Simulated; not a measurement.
# S16Ba8Cd8, r2SCAN: a self-consistent calculation at fixed positions

Program: an electronic-structure code (development build), plane waves with its own PAW datasets. The cell is strained, with displaced atoms. It was generated, and needn't be a real material.

## Input

Lengths are in Å, energies in eV and positions fractional. Keys for the starting density, mixing and convergence are left out.

```yaml
crystal:
  lattice:
    - [7.334732, 0.065171, 0.053668]
    - [0.074626, 8.418356, -0.061716]
    - [0.102637, -0.103074, 13.978611]
  atoms:
    - { symbol: S, position: [0.395886, 0.1212, 0.262178] }
    - { symbol: S, position: [0.39274, 0.620754, 0.254306] }
    - { symbol: S, position: [0.106246, 0.364723, 0.760714] }
    - { symbol: S, position: [0.108831, 0.882195, 0.752304] }
    - { symbol: S, position: [0.891154, 0.121703, 0.245631] }
    - { symbol: S, position: [0.891142, 0.63093, 0.24334] }
    - { symbol: S, position: [0.610238, 0.380569, 0.737273] }
    - { symbol: S, position: [0.588165, 0.87914, 0.740723] }
    - { symbol: Ba, position: [0.137822, 0.364077, 0.356438] }
    - { symbol: Ba, position: [0.133447, 0.87731, 0.354571] }
    - { symbol: Ba, position: [0.36359, 0.123025, 0.852801] }
    - { symbol: Ba, position: [0.372508, 0.625694, 0.851904] }
    - { symbol: Ba, position: [0.627385, 0.386672, 0.140593] }
    - { symbol: Ba, position: [0.629002, 0.884381, 0.142382] }
    - { symbol: Ba, position: [0.860777, 0.127031, 0.643197] }
    - { symbol: Ba, position: [0.868759, 0.620974, 0.636112] }
    - { symbol: S, position: [0.250666, 0.368735, 0.022665] }
    - { symbol: S, position: [0.238079, 0.880461, 0.019094] }
    - { symbol: S, position: [0.259787, 0.125725, 0.52222] }
    - { symbol: S, position: [0.267581, 0.630331, 0.525189] }
    - { symbol: S, position: [0.73166, 0.384607, 0.477455] }
    - { symbol: S, position: [0.741037, 0.872495, 0.472479] }
    - { symbol: S, position: [0.752859, 0.130675, 0.972185] }
    - { symbol: S, position: [0.766691, 0.616505, 0.971884] }
    - { symbol: Cd, position: [0.107335, 0.117821, 0.109998] }
    - { symbol: Cd, position: [0.120416, 0.615851, 0.110832] }
    - { symbol: Cd, position: [0.370242, 0.377197, 0.614895] }
    - { symbol: Cd, position: [0.375949, 0.870451, 0.606168] }
    - { symbol: Cd, position: [0.616548, 0.122474, 0.391942] }
    - { symbol: Cd, position: [0.620898, 0.634547, 0.392462] }
    - { symbol: Cd, position: [0.874098, 0.382004, 0.892726] }
    - { symbol: Cd, position: [0.876367, 0.877011, 0.892508] }
kpoints:
  mp_grid: { grid: [3, 2, 2], shift: [0.5, 0.0, 0.0] }
magnetization:
  spin_polarized: false
scf:
  occupations: { method: cold, width: 0.0241 }
  lower_state_search: "off"
hamiltonian:
  pseudopotentials: { kind: paw }
  xc: r2scan
basis:
  ecutwfc: 500
```

## Result

- Free energy: -128405.2952 eV per cell, -4012.6655 eV per atom (its zero depends on the PAW datasets)
- Energy extrapolated to zero smearing: -128405.2952 eV per cell
- Valence electrons: 336
- k-points at the start of the run: 8
- Spin: not polarised

Electrons near each atom are the smooth valence density's integral over a sphere (radii in Å: S 1.32, Ba 1.40, Cd 1.40). The spheres may overlap, only waves up to 11 Å⁻¹ are summed, and the values aren't ionic charges.

| Atom | Electrons |
|---|---|
| S 1 | 5.42 |
| S 2 | 5.38 |
| S 3 | 5.39 |
| S 4 | 5.36 |
| S 5 | 5.40 |
| S 6 | 5.38 |
| S 7 | 5.41 |
| S 8 | 5.40 |
| Ba 9 | 7.34 |
| Ba 10 | 7.35 |
| Ba 11 | 7.37 |
| Ba 12 | 7.35 |
| Ba 13 | 7.35 |
| Ba 14 | 7.34 |
| Ba 15 | 7.35 |
| Ba 16 | 7.34 |
| S 17 | 5.31 |
| S 18 | 5.31 |
| S 19 | 5.32 |
| S 20 | 5.35 |
| S 21 | 5.32 |
| S 22 | 5.36 |
| S 23 | 5.33 |
| S 24 | 5.38 |
| Cd 25 | 18.67 |
| Cd 26 | 18.64 |
| Cd 27 | 18.67 |
| Cd 28 | 18.74 |
| Cd 29 | 18.68 |
| Cd 30 | 18.69 |
| Cd 31 | 18.76 |
| Cd 32 | 18.63 |

Long-wave Fourier components of the smooth valence density, as the integral over the cell of the density times exp(-iG·r), in electrons:

| h k l | d, Å | Re | Im |
|---|---|---|---|
| 0 0 1 | 13.976 | -0.91 | 0.44 |
| 0 1 0 | 8.417 | 0.60 | 0.86 |
| 1 0 0 | 7.333 | -0.98 | -0.14 |
| 0 1 -1 | 7.258 | -2.35 | -0.18 |
| 0 1 1 | 7.163 | -0.24 | -3.96 |
| 0 0 2 | 6.988 | 12.7 | -0.11 |
| 1 0 1 | 6.534 | 61.2 | 0.87 |
| 1 0 -1 | 6.454 | 58.9 | 3.42 |
| 1 1 0 | 5.579 | -0.34 | -2.00 |
| 1 -1 0 | 5.481 | 1.05 | 1.37 |
| 0 1 -2 | 5.416 | 0.29 | -1.17 |
| 0 1 2 | 5.338 | -0.45 | 4.37 |
| 1 1 1 | 5.184 | 3.21 | 1.82 |
| 1 1 -1 | 5.179 | 0.68 | 0.09 |

This state isn't known to be the ground state.
